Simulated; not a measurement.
# Ti7Pd7, PBE: a self-consistent calculation at fixed positions

Program: an electronic-structure code (development build), plane waves with its own PAW datasets. The cell is a slab in vacuum. It was generated, and needn't be a real material.

## Input

Lengths are in Å, energies in eV and positions fractional. Keys for the starting density, mixing and convergence are left out.

```yaml
crystal:
  lattice:
    - [3.143759, 0.0, 0.0]
    - [0.290565, -4.790323, 0.0]
    - [0.0, 0.0, 30.4628804]
  atoms:
    - { symbol: Ti, position: [0.441017, 0.669842, 0.27902811] }
    - { symbol: Ti, position: [0.531673, 0.269722, 0.34535341] }
    - { symbol: Ti, position: [0.529842, 0.750184, 0.42587956] }
    - { symbol: Ti, position: [0.516908, 0.218238, 0.50369735] }
    - { symbol: Ti, position: [0.463713, 0.673658, 0.55914167] }
    - { symbol: Ti, position: [0.395653, 0.158559, 0.64085888] }
    - { symbol: Ti, position: [0.477832, 0.687045, 0.70899166] }
    - { symbol: Pd, position: [0.932559, 0.235161, 0.27976176] }
    - { symbol: Pd, position: [0.018446, 0.690781, 0.35082587] }
    - { symbol: Pd, position: [0.980069, 0.236588, 0.42050629] }
    - { symbol: Pd, position: [0.978865, 0.700715, 0.48890138] }
    - { symbol: Pd, position: [0.929966, 0.176346, 0.56495268] }
    - { symbol: Pd, position: [0.957424, 0.677115, 0.64232126] }
    - { symbol: Pd, position: [0.856872, 0.183077, 0.72097189] }
kpoints:
  mp_grid: { grid: [6, 4, 1], shift: [0.0, 0.0, 0.0] }
magnetization:
  spin_polarized: false
scf:
  occupations: { method: fermi_dirac, width: 0.0365 }
  lower_state_search: "off"
hamiltonian:
  pseudopotentials: { kind: paw }
  xc: pbe
efield:
  axis: 3
  dipole_correction: true
basis:
  ecutwfc: 420
```

## Result

- Free energy: -66309.3724 eV per cell, -4736.3837 eV per atom (its zero depends on the PAW datasets)
- Energy extrapolated to zero smearing: -66309.3166 eV per cell
- Valence electrons: 210
- k-points at the start of the run: 14
- Spin: not polarised

Electrons near each atom are the smooth valence density's integral over a sphere (radii in Å: Ti 1.40, Pd 1.40). The spheres may overlap, only waves up to 11 Å⁻¹ are summed, and the values aren't ionic charges.

| Atom | Electrons |
|---|---|
| Ti 1 | 10.79 |
| Ti 2 | 11.04 |
| Ti 3 | 10.91 |
| Ti 4 | 11.05 |
| Ti 5 | 10.82 |
| Ti 6 | 10.69 |
| Ti 7 | 10.75 |
| Pd 8 | 17.38 |
| Pd 9 | 17.43 |
| Pd 10 | 17.29 |
| Pd 11 | 17.52 |
| Pd 12 | 17.52 |
| Pd 13 | 17.36 |
| Pd 14 | 17.16 |

Long-wave Fourier components of the smooth valence density, as its integral over the cell times exp(-iG·r), in electrons:

| h k l | d, Å | Re | Im |
|---|---|---|---|
| 0 0 1 | 30.463 | -132 | -4.74 |
| 0 0 2 | 15.231 | -3.27 | 2.98 |
| 0 0 3 | 10.154 | 42.7 | 1.49 |
| 0 0 4 | 7.616 | 8.18 | -2.11 |
| 0 0 5 | 6.093 | -33.4 | 0.42 |
| 0 0 6 | 5.077 | -0.89 | -1.43 |
| 0 1 0 | 4.790 | -7.97 | -7.17 |
| 0 1 1 | 4.732 | 2.92 | 10.0 |
| 0 1 -1 | 4.732 | 6.51 | -11.3 |
| 0 1 2 | 4.570 | 3.38 | 0.78 |
| 0 1 -2 | 4.570 | 1.09 | 16.6 |
| 0 0 7 | 4.352 | 22.8 | 4.33 |
| 0 1 3 | 4.332 | -3.12 | -1.53 |
| 0 1 -3 | 4.332 | -9.64 | 1.77 |

This state isn't known to be the ground state.
